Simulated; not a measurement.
# O2, PBE: a self-consistent calculation at fixed positions

Program: an electronic-structure code (development build), plane waves with its own PAW datasets. The system is an isolated atom, molecule or cluster in a periodic box.

## Input

Lengths are in Å, energies in eV and positions fractional. Keys for the starting density, mixing and convergence are left out.

```yaml
crystal:
  lattice:
    - [8.444802, 0.0, 0.0]
    - [0.0, 8.564793, 0.0]
    - [0.0, 0.0, 8.295615]
  atoms:
    - { symbol: O, position: [0.513828, 0.494317, 0.683071] }
    - { symbol: O, position: [0.388787, 0.436093, 0.79371] }
kpoints:
  mp_grid: { grid: [1, 1, 1], shift: [0.0, 0.0, 0.0] }
magnetization:
  spin_polarized: false
scf:
  occupations: { method: fermi_dirac }
  lower_state_search: "off"
hamiltonian:
  pseudopotentials: { kind: paw }
  xc: pbe
basis:
  ecutwfc: 420
```

## Result

- Free energy: -1127.6704 eV per cell, -563.8352 eV per atom (its zero depends on the PAW datasets)
- Energy extrapolated to zero smearing: -1127.5318 eV per cell
- Valence electrons: 12
- k-points at the start of the run: 1
- Spin: not polarised

Electrons near each atom are the smooth valence density's integral over a sphere (radii in Å: O 0.95). The spheres may overlap, only waves up to 11 Å⁻¹ are summed, and the values aren't ionic charges.

| Atom | Electrons |
|---|---|
| O 1 | 5.28 |
| O 2 | 5.28 |

Long-wave Fourier components of the smooth valence density, as its integral over the cell times exp(-iG·r), in electrons:

| h k l | d, Å | Re | Im |
|---|---|---|---|
| 0 1 0 | 8.565 | -11.0 | -2.44 |
| 1 0 0 | 8.445 | -10.1 | -3.18 |
| 0 0 1 | 8.296 | -0.78 | 10.7 |
| 1 1 0 | 6.013 | 7.92 | 4.58 |
| 1 -1 0 | 6.013 | 10.6 | 0.93 |
| 0 1 1 | 5.959 | 3.08 | -10.3 |
| 0 1 -1 | 5.959 | -1.36 | 9.30 |
| 1 0 1 | 5.918 | 4.01 | -10.1 |
| 1 0 -1 | 5.918 | -1.86 | 7.82 |
| 1 1 1 | 4.869 | -5.68 | 8.36 |
| 1 1 -1 | 4.869 | 2.74 | -5.65 |
| 1 -1 1 | 4.869 | -1.64 | 10.1 |
| 1 -1 -1 | 4.869 | 0.13 | -8.81 |
| 0 2 0 | 4.282 | 8.43 | 3.94 |

This state isn't known to be the ground state.
